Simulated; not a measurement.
# B2Be4O6F2, PBE: a self-consistent calculation at fixed positions

Program: an electronic-structure code (development build), plane waves with its own PAW datasets. The cell is disordered. It was generated, and needn't be a real material.

## Input

Lengths are in Å, energies in eV and positions fractional. Keys for the starting density, mixing and convergence are left out.

```yaml
crystal:
  lattice:
    - [4.570022, -0.308691, 0.684695]
    - [0.085841, 5.324753, -0.122183]
    - [-0.205419, -0.704196, 5.991012]
  atoms:
    - { symbol: B, position: [0.627877, 0.380613, 0.920104] }
    - { symbol: B, position: [0.817656, 0.845455, 0.484605] }
    - { symbol: Be, position: [0.182468, 0.349403, 0.16497] }
    - { symbol: Be, position: [0.126715, 0.346044, 0.764422] }
    - { symbol: Be, position: [0.517732, 0.931223, 0.911212] }
    - { symbol: Be, position: [0.29745, 0.957807, 0.317512] }
    - { symbol: O, position: [0.701726, 0.186075, 0.199631] }
    - { symbol: O, position: [0.53062, 0.577852, 0.650897] }
    - { symbol: O, position: [0.57005, 0.60798, 0.248625] }
    - { symbol: O, position: [0.173399, 0.606001, 0.495832] }
    - { symbol: O, position: [0.078124, 0.863893, 0.775854] }
    - { symbol: O, position: [0.535838, 0.157098, 0.604396] }
    - { symbol: F, position: [0.925547, 0.227584, 0.458167] }
    - { symbol: F, position: [0.880749, 0.818041, 0.076882] }
kpoints:
  mp_grid: { grid: [4, 4, 3], shift: [0.0, 0.0, 0.5] }
magnetization:
  spin_polarized: false
scf:
  occupations: { method: fermi_dirac }
  lower_state_search: "off"
hamiltonian:
  pseudopotentials: { kind: paw }
  xc: pbe
basis:
  ecutwfc: 420
```

## Result

- Free energy: -5674.5996 eV per cell, -405.3285 eV per atom (its zero depends on the PAW datasets)
- Energy extrapolated to zero smearing: -5674.4797 eV per cell
- Valence electrons: 64
- k-points at the start of the run: 26
- Spin: not polarised

Electrons near each atom are the smooth valence density's integral over a sphere (radii in Å: B 1.15, Be 1.31, O 0.95, F 0.96). The spheres may overlap, only waves up to 11 Å⁻¹ are summed, and the values aren't ionic charges.

| Atom | Electrons |
|---|---|
| B 1 | 2.08 |
| B 2 | 1.94 |
| Be 3 | 1.26 |
| Be 4 | 1.25 |
| Be 5 | 1.18 |
| Be 6 | 1.23 |
| O 7 | 5.35 |
| O 8 | 5.33 |
| O 9 | 5.33 |
| O 10 | 5.32 |
| O 11 | 5.29 |
| O 12 | 5.39 |
| F 13 | 6.60 |
| F 14 | 6.55 |

Long-wave Fourier components of the smooth valence density, as the integral over the cell of the density times exp(-iG·r), in electrons:

| h k l | d, Å | Re | Im |
|---|---|---|---|
| 0 0 1 | 5.937 | -9.87 | -1.70 |
| 0 1 0 | 5.271 | -0.67 | 2.46 |
| 1 0 0 | 4.594 | -0.17 | 10.2 |
| 0 1 -1 | 4.235 | 7.28 | 4.98 |
| 1 0 1 | 3.853 | 10.3 | 3.93 |
| 0 1 1 | 3.702 | 2.39 | 7.12 |
| 1 -1 0 | 3.530 | 2.22 | -0.21 |
| 1 0 -1 | 3.447 | -7.06 | 5.00 |
| 1 1 0 | 3.400 | 13.4 | 7.66 |
| 1 -1 1 | 3.304 | 15.4 | -8.08 |
| 0 0 2 | 2.969 | 0.91 | -9.50 |
| 1 1 -1 | 2.953 | -1.76 | 2.17 |
| 1 1 1 | 2.948 | -4.84 | 4.26 |
| 1 -1 -1 | 2.821 | 1.00 | -8.07 |

This state isn't known to be the ground state.
